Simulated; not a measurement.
# La2S6Yb2, r2SCAN: a self-consistent calculation at fixed positions

Program: an electronic-structure code (development build), plane waves with its own PAW datasets. The cell is a known structure type with other elements put in, at an estimated volume. It was generated, and needn't be a real material.

## Input

Lengths are in Å, energies in eV and positions fractional. Keys for the starting density, mixing and convergence are left out.

```yaml
crystal:
  lattice:
    - [3.8887168, 0.0, 0.0]
    - [1.9443584, -6.26832442, 0.0]
    - [0.0, 0.0, -9.50924024]
  atoms:
    - { symbol: La, position: [0.74759, 0.50482, 0.75] }
    - { symbol: La, position: [0.25241, 0.49518, 0.25] }
    - { symbol: S, position: [0.0831, 0.8338, 0.75] }
    - { symbol: S, position: [0.9169, 0.1662, 0.25] }
    - { symbol: Yb, position: [0.0, 0.0, 0.0], spin: 1.0 }
    - { symbol: Yb, position: [0.0, 0.0, 0.5], spin: 1.0 }
    - { symbol: S, position: [0.35719, 0.28562, 0.9393] }
    - { symbol: S, position: [0.64281, 0.71438, 0.4393] }
    - { symbol: S, position: [0.64281, 0.71438, 0.0607] }
    - { symbol: S, position: [0.35719, 0.28562, 0.5607] }
kpoints:
  mp_grid: { grid: [5, 3, 2], shift: [0.0, 0.5, 0.5] }
magnetization:
  spin_polarized: true
scf:
  occupations: { method: fermi_dirac, width: 0.1152 }
hamiltonian:
  pseudopotentials: { kind: paw }
  xc: r2scan
basis:
  ecutwfc: 500
```

## Result

- Free energy: -45598.8339 eV per cell, -4559.8834 eV per atom (its zero depends on the PAW datasets)
- Energy extrapolated to zero smearing: -45598.7353 eV per cell
- Valence electrons: 106
- k-points at the start of the run: 8
- Spin: collinear
- Total spin moment of the cell: about 1.7 μB

Electrons near each atom are the smooth valence density's integral over a sphere (radii in Å: La 1.40, S 1.32, Yb 1.40). The spheres may overlap, only waves up to 11 Å⁻¹ are summed, and the values aren't ionic charges. The spin moments are the program's own, from other spheres that don't overlap.

| Atom | Electrons | Spin moment, μB |
|---|---|---|
| La 1 | 8.13 | 0.00 |
| La 2 | 8.13 | 0.00 |
| S 3 | 5.51 | 0.03 |
| S 4 | 5.51 | 0.03 |
| Yb 5 | 22.01 | 0.72 |
| Yb 6 | 22.01 | 0.72 |
| S 7 | 5.41 | 0.03 |
| S 8 | 5.41 | 0.03 |
| S 9 | 5.41 | 0.03 |
| S 10 | 5.41 | 0.03 |

Long-wave Fourier components of the smooth valence density, as its integral over the cell times exp(-iG·r), in electrons:

| h k l | d, Å | Re | Im |
|---|---|---|---|
| 0 1 0 | 6.268 | 26.9 | 0.00 |
| 0 1 1 | 5.234 | -1.81 | 0.00 |
| 0 1 -1 | 5.234 | 1.81 | 0.00 |
| 0 0 2 | 4.755 | 30.0 | 0.00 |
| 0 1 2 | 3.788 | 41.6 | 0.00 |
| 0 1 -2 | 3.788 | 41.6 | 0.00 |
| 1 0 0 | 3.714 | 33.4 | 0.00 |
| 1 1 0 | 3.714 | 33.4 | 0.00 |
| 1 0 1 | 3.460 | -2.57 | 0.00 |
| 1 0 -1 | 3.460 | 2.57 | 0.00 |
| 1 1 1 | 3.460 | 2.57 | 0.00 |
| 1 1 -1 | 3.460 | -2.57 | 0.00 |
| 0 2 0 | 3.134 | 28.7 | 0.00 |
| 0 2 1 | 2.977 | -5.85 | 0.00 |

This state isn't known to be the ground state.
